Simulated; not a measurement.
# Mo4Ge8Li4, PBEsol +U: a self-consistent calculation at fixed positions

Program: an electronic-structure code (development build), plane waves with its own PAW datasets. The cell is a known structure type with other elements put in, at an estimated volume. It was generated, and needn't be a real material.

## Input

Lengths are in Å, energies in eV and positions fractional. Keys for the starting density, mixing and convergence are left out.

```yaml
crystal:
  lattice:
    - [7.526904, 0.0, 0.0]
    - [0.0, 3.680873, 0.0]
    - [0.0, 0.0, 9.977722]
  atoms:
    - { symbol: Mo, position: [0.13469, 0.25, 0.36364] }
    - { symbol: Mo, position: [0.36531, 0.75, 0.86364] }
    - { symbol: Mo, position: [0.63469, 0.25, 0.13636] }
    - { symbol: Mo, position: [0.86531, 0.75, 0.63636] }
    - { symbol: Ge, position: [0.15428, 0.25, 0.68111] }
    - { symbol: Ge, position: [0.34572, 0.75, 0.18111] }
    - { symbol: Ge, position: [0.65428, 0.25, 0.81889] }
    - { symbol: Ge, position: [0.84572, 0.75, 0.31889] }
    - { symbol: Ge, position: [0.23285, 0.25, 0.06243] }
    - { symbol: Ge, position: [0.26715, 0.75, 0.56243] }
    - { symbol: Ge, position: [0.73285, 0.25, 0.43757] }
    - { symbol: Ge, position: [0.76715, 0.75, 0.93757] }
    - { symbol: Li, position: [0.489, 0.25, 0.6113] }
    - { symbol: Li, position: [0.011, 0.75, 0.1113] }
    - { symbol: Li, position: [0.989, 0.25, 0.8887] }
    - { symbol: Li, position: [0.511, 0.75, 0.3887] }
kpoints:
  mp_grid: { grid: [3, 5, 2], shift: [0.0, 0.5, 0.5] }
magnetization:
  spin_polarized: false
scf:
  occupations: { method: fermi_dirac }
  lower_state_search: "off"
hamiltonian:
  pseudopotentials: { kind: paw }
  xc: pbesol
  hubbard: { projectors: atomic, sites: [{ species: Mo, l: d, u_eff: 3.42 }] }
basis:
  ecutwfc: 420
```

## Result

- Free energy: -54407.1049 eV per cell, -3400.4441 eV per atom (its zero depends on the PAW datasets)
- Energy extrapolated to zero smearing: -54406.8702 eV per cell
- Valence electrons: 180
- k-points at the start of the run: 6
- Spin: not polarised

Electrons near each atom are the smooth valence density's integral over a sphere (radii in Å: Mo 1.40, Ge 1.40, Li 1.40). The spheres may overlap, only waves up to 11 Å⁻¹ are summed, and the values aren't ionic charges.

| Atom | Electrons |
|---|---|
| Mo 1 | 12.34 |
| Mo 2 | 12.34 |
| Mo 3 | 12.34 |
| Mo 4 | 12.34 |
| Ge 5 | 13.13 |
| Ge 6 | 13.13 |
| Ge 7 | 13.13 |
| Ge 8 | 13.13 |
| Ge 9 | 13.15 |
| Ge 10 | 13.15 |
| Ge 11 | 13.15 |
| Ge 12 | 13.15 |
| Li 13 | 3.09 |
| Li 14 | 3.09 |
| Li 15 | 3.09 |
| Li 16 | 3.09 |

Eigenvalues of the Hubbard occupation matrices (for one spin):

- Mo 1 4d: 0.56 0.65 0.68 0.70 0.73
- Mo 2 4d: 0.56 0.65 0.68 0.70 0.73
- Mo 3 4d: 0.56 0.65 0.68 0.70 0.73
- Mo 4 4d: 0.56 0.65 0.68 0.70 0.73

Long-wave Fourier components of the smooth valence density, as its integral over the cell times exp(-iG·r), in electrons:

| h k l | d, Å | Re | Im |
|---|---|---|---|
| 1 0 1 | 6.009 | -19.7 | 0.00 |
| 1 0 -1 | 6.009 | -19.7 | 0.00 |
| 0 0 2 | 4.989 | -1.87 | 0.00 |
| 1 0 2 | 4.158 | -30.6 | 0.00 |
| 1 0 -2 | 4.158 | 30.6 | 0.00 |
| 2 0 0 | 3.764 | -53.9 | 0.00 |
| 2 0 1 | 3.521 | 4.59 | 0.00 |
| 2 0 -1 | 3.521 | -4.59 | 0.00 |
| 0 1 1 | 3.453 | 0.51 | 0.00 |
| 0 1 -1 | 3.453 | -0.51 | 0.00 |
| 1 1 1 | 3.139 | -6.55 | 0.00 |
| 1 1 -1 | 3.139 | -6.55 | 0.00 |
| 1 -1 1 | 3.139 | 6.55 | 0.00 |
| 1 -1 -1 | 3.139 | 6.55 | 0.00 |

This state isn't known to be the ground state.
